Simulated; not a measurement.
# Zr4Cl8, r2SCAN: a self-consistent calculation at fixed positions

Program: an electronic-structure code (development build), plane waves with its own PAW datasets. The cell is a known structure type with other elements put in, then strained and with its atoms displaced. It was generated, and needn't be a real material.

## Input

Lengths are in Å, energies in eV and positions fractional. Keys for the starting density, mixing and convergence are left out.

```yaml
crystal:
  lattice:
    - [5.454182, -0.185418, 0.154777]
    - [-2.887668, 5.229801, -0.059009]
    - [0.254492, 0.034896, 9.732906]
  atoms:
    - { symbol: Zr, position: [0.290078, 0.697384, 0.087781] }
    - { symbol: Zr, position: [0.59839, 0.269029, 0.567773] }
    - { symbol: Zr, position: [0.328833, 0.648172, 0.436189] }
    - { symbol: Zr, position: [0.672205, 0.35277, 0.921547] }
    - { symbol: Cl, position: [0.802082, 0.666151, 0.236899] }
    - { symbol: Cl, position: [0.191748, 0.884777, 0.748935] }
    - { symbol: Cl, position: [0.280669, 0.150287, 0.232612] }
    - { symbol: Cl, position: [0.146333, 0.219472, 0.734817] }
    - { symbol: Cl, position: [0.827987, 0.146404, 0.23005] }
    - { symbol: Cl, position: [0.685165, 0.816448, 0.724459] }
    - { symbol: Cl, position: [0.045075, 0.00718, 0.007855] }
    - { symbol: Cl, position: [0.040586, 0.007937, 0.497253] }
kpoints:
  mp_grid: { grid: [4, 4, 2], shift: [0.5, 0.0, 0.0] }
magnetization:
  spin_polarized: false
scf:
  occupations: { method: fermi_dirac }
  lower_state_search: "off"
hamiltonian:
  pseudopotentials: { kind: paw }
  xc: r2scan
basis:
  ecutwfc: 500
```

## Result

- Free energy: -25443.8984 eV per cell, -2120.3249 eV per atom (its zero depends on the PAW datasets)
- Energy extrapolated to zero smearing: -25443.6334 eV per cell
- Valence electrons: 104
- k-points at the start of the run: 16
- Spin: not polarised

Electrons near each atom are the smooth valence density's integral over a sphere (radii in Å: Zr 1.40, Cl 1.28). The spheres may overlap, only waves up to 11 Å⁻¹ are summed, and the values aren't ionic charges.

| Atom | Electrons |
|---|---|
| Zr 1 | 9.65 |
| Zr 2 | 9.72 |
| Zr 3 | 9.65 |
| Zr 4 | 9.63 |
| Cl 5 | 6.23 |
| Cl 6 | 6.34 |
| Cl 7 | 6.25 |
| Cl 8 | 6.37 |
| Cl 9 | 6.19 |
| Cl 10 | 6.24 |
| Cl 11 | 6.27 |
| Cl 12 | 6.27 |

Long-wave Fourier components of the smooth valence density, as its integral over the cell times exp(-iG·r), in electrons:

| h k l | d, Å | Re | Im |
|---|---|---|---|
| 0 0 1 | 9.721 | -0.76 | -0.79 |
| 0 1 0 | 5.128 | 7.66 | -1.71 |
| 1 -1 0 | 4.942 | 3.37 | -7.17 |
| 0 0 2 | 4.861 | -0.69 | -7.37 |
| 1 0 0 | 4.681 | -0.67 | -5.91 |
| 0 1 1 | 4.555 | 5.12 | 4.92 |
| 0 1 -1 | 4.518 | -7.50 | -2.14 |
| 1 -1 1 | 4.488 | 4.61 | -1.30 |
| 1 -1 -1 | 4.327 | -9.97 | -6.84 |
| 1 0 1 | 4.305 | 1.04 | -0.67 |
| 1 0 -1 | 4.134 | 8.47 | 4.23 |
| 1 -1 2 | 3.546 | -8.46 | -1.16 |
| 0 1 2 | 3.546 | -5.76 | -6.16 |
| 0 1 -2 | 3.511 | -7.12 | 4.88 |

This state isn't known to be the ground state.
